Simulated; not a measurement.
# Pr3Mg3Pt3, r2SCAN: a self-consistent calculation at fixed positions

Program: an electronic-structure code (development build), plane waves with its own PAW datasets. The cell is strained, with displaced atoms. It was generated, and needn't be a real material.

## Input

Lengths are in Å, energies in eV and positions fractional. Keys for the starting density, mixing and convergence are left out.

```yaml
crystal:
  lattice:
    - [7.5888, 0.049381, 0.231938]
    - [-3.751635, 6.419566, -0.168528]
    - [0.127218, -0.033289, 4.191409]
  atoms:
    - { symbol: Pr, position: [0.616744, 0.972398, 0.993193] }
    - { symbol: Pr, position: [0.438903, 0.433164, 0.955196] }
    - { symbol: Pr, position: [0.019354, 0.603721, 0.947637] }
    - { symbol: Mg, position: [0.198046, 0.001592, 0.528793] }
    - { symbol: Mg, position: [0.758319, 0.757446, 0.446101] }
    - { symbol: Mg, position: [0.954623, 0.142991, 0.544037] }
    - { symbol: Pt, position: [0.975989, 0.968125, 0.020775] }
    - { symbol: Pt, position: [0.645396, 0.338905, 0.48204] }
    - { symbol: Pt, position: [0.318172, 0.706692, 0.515146] }
kpoints:
  mp_grid: { grid: [3, 3, 4], shift: [0.5, 0.5, 0.0] }
magnetization:
  spin_polarized: false
scf:
  occupations: { method: fermi_dirac }
  lower_state_search: standard
hamiltonian:
  pseudopotentials: { kind: paw }
  xc: r2scan
basis:
  ecutwfc: 500
```

## Result

- Free energy: -64237.0289 eV per cell, -7137.4477 eV per atom (its zero depends on the PAW datasets)
- Energy extrapolated to zero smearing: -64236.5222 eV per cell
- Valence electrons: 123
- k-points at the start of the run: 19
- Spin: not polarised

Electrons near each atom are the smooth valence density's integral over a sphere (radii in Å: Pr 1.40, Mg 1.40, Pt 1.40). The spheres may overlap, only waves up to 11 Å⁻¹ are summed, and the values aren't ionic charges.

| Atom | Electrons |
|---|---|
| Pr 1 | 10.51 |
| Pr 2 | 10.42 |
| Pr 3 | 10.48 |
| Mg 4 | 9.22 |
| Mg 5 | 9.41 |
| Mg 6 | 9.36 |
| Pt 7 | 17.34 |
| Pt 8 | 16.98 |
| Pt 9 | 17.07 |

Long-wave Fourier components of the smooth valence density, as its integral over the cell times exp(-iG·r), in electrons:

| h k l | d, Å | Re | Im |
|---|---|---|---|
| 1 0 0 | 6.572 | 4.34 | 5.42 |
| 1 -1 0 | 6.493 | 8.65 | -3.15 |
| 0 1 0 | 6.443 | 10.5 | 10.9 |
| 0 0 1 | 4.185 | -13.9 | 4.17 |
| 2 -1 0 | 3.789 | 18.2 | 8.96 |
| 1 1 0 | 3.759 | 32.8 | 6.88 |
| 1 -2 0 | 3.715 | 27.8 | 14.7 |
| 1 -1 1 | 3.619 | 8.92 | 1.68 |
| 1 0 1 | 3.603 | 17.2 | 3.84 |
| 0 1 -1 | 3.537 | 3.78 | 3.90 |
| 0 1 1 | 3.483 | 6.75 | 0.26 |
| 1 0 -1 | 3.461 | 3.92 | 1.23 |
| 1 -1 -1 | 3.424 | 12.1 | 8.61 |
| 2 0 0 | 3.286 | 4.79 | -2.14 |

This state isn't known to be the ground state.
